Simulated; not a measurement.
# S4NbMo2, r2SCAN with spin-orbit coupling: a self-consistent calculation at fixed positions

Program: an electronic-structure code (development build), plane waves with its own PAW datasets. The cell is a known structure type with other elements put in, then strained and with its atoms displaced. It was generated, and needn't be a real material.

## Input

Lengths are in Å, energies in eV and positions fractional. Keys for the starting density, mixing and convergence are left out.

```yaml
crystal:
  lattice:
    - [-0.069907, 3.32452, -0.020006]
    - [6.22494, -0.128516, -0.089352]
    - [-2.749926, 1.756146, -6.112016]
  atoms:
    - { symbol: S, position: [0.31398, 0.967298, 0.264503] }
    - { symbol: S, position: [0.64663, 0.059922, 0.770492] }
    - { symbol: Nb, position: [0.022732, 0.010575, 0.986239] }
    - { symbol: S, position: [0.930367, 0.441218, 0.180387] }
    - { symbol: S, position: [0.099023, 0.519552, 0.759014] }
    - { symbol: Mo, position: [0.222227, 0.683216, 0.448834] }
    - { symbol: Mo, position: [0.950041, 0.270838, 0.484803] }
kpoints:
  mp_grid: { grid: [6, 3, 3], shift: [0.0, 0.0, 0.5] }
magnetization:
  noncollinear: true
  spin_orbit: true
scf:
  occupations: { method: fermi_dirac }
hamiltonian:
  pseudopotentials: { kind: paw_fr }
  xc: r2scan
basis:
  ecutwfc: 500
```

## Result

- Free energy: -18105.6960 eV per cell, -2586.5280 eV per atom (its zero depends on the PAW datasets)
- Energy extrapolated to zero smearing: -18105.5912 eV per cell
- Valence electrons: 65
- k-points at the start of the run: 28
- Spin: spinor wavefunctions, with every site's spin moment under 0.01 μB

Electrons near each atom are the smooth valence density's integral over a sphere (radii in Å: S 1.32, Nb 1.40, Mo 1.40). The spheres may overlap, only waves up to 11 Å⁻¹ are summed, and the values aren't ionic charges.

| Atom | Electrons |
|---|---|
| S 1 | 5.86 |
| S 2 | 5.63 |
| Nb 3 | 11.57 |
| S 4 | 5.48 |
| S 5 | 5.58 |
| Mo 6 | 12.53 |
| Mo 7 | 13.11 |

Long-wave Fourier components of the smooth valence density, as its integral over the cell times exp(-iG·r), in electrons:

| h k l | d, Å | Re | Im |
|---|---|---|---|
| 0 0 1 | 6.140 | -9.75 | -3.52 |
| 0 1 0 | 5.721 | 4.14 | -3.56 |
| 0 1 -1 | 5.368 | 11.4 | -1.91 |
| 0 1 1 | 3.548 | 13.4 | 1.16 |
| 0 1 -2 | 3.298 | 6.19 | -3.88 |
| 1 0 1 | 3.217 | -5.44 | 3.86 |
| 1 0 0 | 3.197 | 18.5 | -7.47 |
| 0 2 -1 | 3.101 | 16.9 | -0.36 |
| 0 0 2 | 3.070 | 11.0 | 6.93 |
| 1 -1 1 | 2.982 | 12.0 | -6.24 |
| 1 1 0 | 2.878 | 9.00 | -4.71 |
| 0 2 0 | 2.861 | 2.59 | -4.14 |
| 1 -1 0 | 2.711 | -10.6 | 7.74 |
| 0 2 -2 | 2.684 | -14.9 | 0.13 |

A later search on this cell and these settings reached a lower state, so the state above isn't the ground state.
